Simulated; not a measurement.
# Ge2Hf2O8, PBEsol: a self-consistent calculation at fixed positions

Program: an electronic-structure code (development build), plane waves with its own PAW datasets. The cell is disordered. It was generated, and needn't be a real material.

## Input

Lengths are in Å, energies in eV and positions fractional. Keys for the starting density, mixing and convergence are left out.

```yaml
crystal:
  lattice:
    - [5.672723, -0.313952, -1.258429]
    - [0.337174, 5.313166, -0.561014]
    - [-0.637994, -0.349318, 4.346954]
  atoms:
    - { symbol: Ge, position: [0.120351, 0.144987, 0.003148] }
    - { symbol: Ge, position: [0.735013, 0.390598, 0.184517] }
    - { symbol: Hf, position: [0.211723, 0.491633, 0.628388] }
    - { symbol: Hf, position: [0.72882, 0.863759, 0.010519] }
    - { symbol: O, position: [0.969683, 0.868449, 0.585321] }
    - { symbol: O, position: [0.761786, 0.158691, 0.521854] }
    - { symbol: O, position: [0.461014, 0.052248, 0.30254] }
    - { symbol: O, position: [0.561015, 0.764838, 0.410362] }
    - { symbol: O, position: [0.545333, 0.198262, 0.709624] }
    - { symbol: O, position: [0.611665, 0.49038, 0.574486] }
    - { symbol: O, position: [0.384623, 0.437308, 0.195239] }
    - { symbol: O, position: [0.891538, 0.432902, 0.843313] }
kpoints:
  mp_grid: { grid: [4, 4, 5], shift: [0.0, 0.5, 0.0] }
magnetization:
  spin_polarized: false
scf:
  occupations: { method: gaussian, width: 0.0282 }
  lower_state_search: "off"
hamiltonian:
  pseudopotentials: { kind: paw }
  xc: pbesol
basis:
  ecutwfc: 420
```

## Result

- Free energy: -44165.9042 eV per cell, -3680.4920 eV per atom (its zero depends on the PAW datasets)
- Energy extrapolated to zero smearing: -44165.9027 eV per cell
- Valence electrons: 128
- k-points at the start of the run: 40
- Spin: not polarised

Electrons near each atom are the smooth valence density's integral over a sphere (radii in Å: Ge 1.40, Hf 1.40, O 0.95). The spheres may overlap, only waves up to 11 Å⁻¹ are summed, and the values aren't ionic charges.

| Atom | Electrons |
|---|---|
| Ge 1 | 13.34 |
| Ge 2 | 13.60 |
| Hf 3 | 23.79 |
| Hf 4 | 23.85 |
| O 5 | 5.55 |
| O 6 | 5.61 |
| O 7 | 5.59 |
| O 8 | 5.54 |
| O 9 | 5.64 |
| O 10 | 5.68 |
| O 11 | 5.67 |
| O 12 | 5.68 |

Long-wave Fourier components of the smooth valence density, as the integral over the cell of the density times exp(-iG·r), in electrons:

| h k l | d, Å | Re | Im |
|---|---|---|---|
| 1 0 0 | 5.447 | -3.58 | 16.2 |
| 0 1 0 | 5.250 | -10.8 | -8.15 |
| 0 0 1 | 4.051 | 5.33 | 5.28 |
| 1 0 -1 | 3.989 | -7.72 | 6.43 |
| 1 -1 0 | 3.857 | 12.1 | 22.0 |
| 1 1 0 | 3.707 | -12.2 | 15.6 |
| 0 1 -1 | 3.556 | 21.9 | 10.9 |
| 1 1 -1 | 3.455 | 2.78 | -12.8 |
| 1 -1 -1 | 2.956 | 28.7 | 2.42 |
| 0 1 1 | 2.945 | 18.8 | -7.97 |
| 1 0 1 | 2.812 | 19.4 | 28.9 |
| 2 0 -1 | 2.751 | -19.9 | -0.61 |
| 2 0 0 | 2.723 | -26.6 | -19.2 |
| 1 -1 1 | 2.655 | 7.21 | -2.42 |

This state isn't known to be the ground state.
